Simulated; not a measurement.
# Ta4S8Al, r2SCAN: a self-consistent calculation at fixed positions

Program: an electronic-structure code (development build), plane waves with its own PAW datasets. The cell is a known structure type with other elements put in, then strained and with its atoms displaced. It was generated, and needn't be a real material.

## Input

Lengths are in Å, energies in eV and positions fractional. Keys for the starting density, mixing and convergence are left out.

```yaml
crystal:
  lattice:
    - [7.07096, -0.063392, -0.03342]
    - [3.440324, 5.969462, -0.006506]
    - [3.449784, 1.96322, 5.694016]
  atoms:
    - { symbol: Ta, position: [0.398323, 0.400642, 0.411186] }
    - { symbol: S, position: [0.629246, 0.63341, 0.636195] }
    - { symbol: S, position: [0.639119, 0.639975, 0.089471] }
    - { symbol: S, position: [0.095623, 0.637571, 0.636667] }
    - { symbol: S, position: [0.641015, 0.095223, 0.640792] }
    - { symbol: Al, position: [0.000675, 0.991481, 0.994694] }
    - { symbol: S, position: [0.145007, 0.144479, 0.598725] }
    - { symbol: S, position: [0.601297, 0.135124, 0.153872] }
    - { symbol: S, position: [0.146682, 0.612838, 0.141494] }
    - { symbol: S, position: [0.135819, 0.140247, 0.134594] }
    - { symbol: Ta, position: [0.394098, 0.407195, 0.807399] }
    - { symbol: Ta, position: [0.817944, 0.398207, 0.396955] }
    - { symbol: Ta, position: [0.39578, 0.814745, 0.399694] }
kpoints:
  mp_grid: { grid: [3, 3, 3], shift: [0.0, 0.5, 0.5] }
magnetization:
  spin_polarized: false
scf:
  occupations: { method: fermi_dirac, width: 0.0476 }
  lower_state_search: "off"
hamiltonian:
  pseudopotentials: { kind: paw }
  xc: r2scan
basis:
  ecutwfc: 500
```

## Result

- Free energy: -47579.4366 eV per cell, -3659.9567 eV per atom (its zero depends on the PAW datasets)
- Energy extrapolated to zero smearing: -47579.4089 eV per cell
- Valence electrons: 103
- k-points at the start of the run: 14
- Spin: not polarised

Electrons near each atom are the smooth valence density's integral over a sphere (radii in Å: Ta 1.40, S 1.32, Al 1.40). The spheres may overlap, only waves up to 11 Å⁻¹ are summed, and the values aren't ionic charges.

| Atom | Electrons |
|---|---|
| Ta 1 | 11.54 |
| S 2 | 5.71 |
| S 3 | 5.52 |
| S 4 | 5.64 |
| S 5 | 5.59 |
| Al 6 | 2.37 |
| S 7 | 5.55 |
| S 8 | 5.50 |
| S 9 | 5.56 |
| S 10 | 5.50 |
| Ta 11 | 11.47 |
| Ta 12 | 11.33 |
| Ta 13 | 11.43 |

Long-wave Fourier components of the smooth valence density, as its integral over the cell times exp(-iG·r), in electrons:

| h k l | d, Å | Re | Im |
|---|---|---|---|
| 1 0 0 | 5.818 | -19.4 | -9.82 |
| 0 0 1 | 5.707 | -20.5 | -8.20 |
| 1 1 1 | 5.663 | -18.7 | 8.83 |
| 0 1 0 | 5.662 | -19.6 | -8.07 |
| 1 0 1 | 4.969 | 9.12 | -0.11 |
| 1 1 0 | 4.955 | 8.33 | -0.10 |
| 0 1 1 | 4.915 | 8.45 | -0.39 |
| 1 0 -1 | 3.535 | 3.37 | 1.19 |
| 2 1 1 | 3.534 | 3.24 | -0.28 |
| 1 -1 0 | 3.519 | 3.06 | 1.00 |
| 0 1 -1 | 3.484 | 3.69 | 1.86 |
| 1 1 2 | 3.470 | 3.94 | -1.20 |
| 1 2 1 | 3.445 | 3.42 | 0.15 |
| 2 1 0 | 3.024 | 5.79 | -9.62 |

This state isn't known to be the ground state.
